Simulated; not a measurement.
# O6K6Na, LDA: a self-consistent calculation at fixed positions

Program: an electronic-structure code (development build), plane waves with its own PAW datasets. The system is an isolated atom, molecule or cluster in a periodic box.

## Input

Lengths are in Å, energies in eV and positions fractional. Keys for the starting density, mixing and convergence are left out.

```yaml
crystal:
  lattice:
    - [11.685668, 0.0, 0.0]
    - [0.0, 13.618851, 0.0]
    - [0.0, 0.0, 14.471264]
  atoms:
    - { symbol: O, position: [0.589487463, 0.614535127, 0.587898104] }
    - { symbol: O, position: [0.425369079, 0.607228786, 0.389024696] }
    - { symbol: K, position: [0.359138775, 0.719276008, 0.548598323] }
    - { symbol: K, position: [0.669312167, 0.690135096, 0.411627516] }
    - { symbol: O, position: [0.329331761, 0.515741574, 0.566755611] }
    - { symbol: K, position: [0.477504943, 0.518704686, 0.73581173] }
    - { symbol: O, position: [0.67283529, 0.483981193, 0.42053531] }
    - { symbol: K, position: [0.505738041, 0.477375587, 0.26418827] }
    - { symbol: O, position: [0.567563751, 0.391017016, 0.597756133] }
    - { symbol: O, position: [0.400808854, 0.384382, 0.410918908] }
    - { symbol: K, position: [0.32716471, 0.314676405, 0.575377373] }
    - { symbol: K, position: [0.632746853, 0.280723992, 0.43813078] }
    - { symbol: Na, position: [0.497483578, 0.498426866, 0.497681761] }
kpoints:
  mp_grid: { grid: [1, 1, 1], shift: [0.0, 0.0, 0.0] }
magnetization:
  spin_polarized: true
scf:
  occupations: { method: fermi_dirac }
hamiltonian:
  pseudopotentials: { kind: paw }
  xc: lda
basis:
  ecutwfc: 420
```

## Result

- Free energy: -13761.1688 eV per cell, -1058.5514 eV per atom (its zero depends on the PAW datasets)
- Energy extrapolated to zero smearing: -13760.8939 eV per cell
- Valence electrons: 99
- k-points at the start of the run: 1
- Spin: collinear
- Total spin moment of the cell: about 5.0 μB

Electrons near each atom are the smooth valence density's integral over a sphere (radii in Å: O 0.95, K 1.40, Na 1.40). The spheres may overlap, only waves up to 11 Å⁻¹ are summed, and the values aren't ionic charges. The spin moments are the program's own, from other spheres that don't overlap.

| Atom | Electrons | Spin moment, μB |
|---|---|---|
| O 1 | 5.29 | 0.81 |
| O 2 | 5.30 | 0.79 |
| K 3 | 7.80 | -0.01 |
| K 4 | 7.80 | -0.01 |
| O 5 | 5.31 | 0.78 |
| K 6 | 7.80 | -0.01 |
| O 7 | 5.30 | 0.79 |
| K 8 | 7.82 | -0.01 |
| O 9 | 5.30 | 0.80 |
| O 10 | 5.31 | 0.78 |
| K 11 | 7.82 | -0.01 |
| K 12 | 7.80 | -0.01 |
| Na 13 | 8.66 | 0.00 |

Long-wave Fourier components of the smooth valence density, as its integral over the cell times exp(-iG·r), in electrons:

| h k l | d, Å | Re | Im |
|---|---|---|---|
| 0 0 1 | 14.471 | -72.7 | -2.30 |
| 0 1 0 | 13.619 | -66.9 | -0.30 |
| 1 0 0 | 11.686 | -71.3 | -1.89 |
| 0 1 1 | 9.918 | 45.1 | 1.52 |
| 0 1 -1 | 9.918 | 45.6 | -0.82 |
| 1 0 1 | 9.092 | 59.4 | 2.93 |
| 1 0 -1 | 9.092 | 39.2 | 0.01 |
| 1 1 0 | 8.868 | 50.1 | 2.02 |
| 1 -1 0 | 8.868 | 52.3 | 1.22 |
| 1 1 1 | 7.561 | -34.7 | -2.00 |
| 1 1 -1 | 7.561 | -29.3 | -0.68 |
| 1 -1 1 | 7.561 | -38.5 | -1.38 |
| 1 -1 -1 | 7.561 | -27.0 | 0.17 |
| 0 0 2 | 7.236 | 28.4 | 2.74 |

This state isn't known to be the ground state.
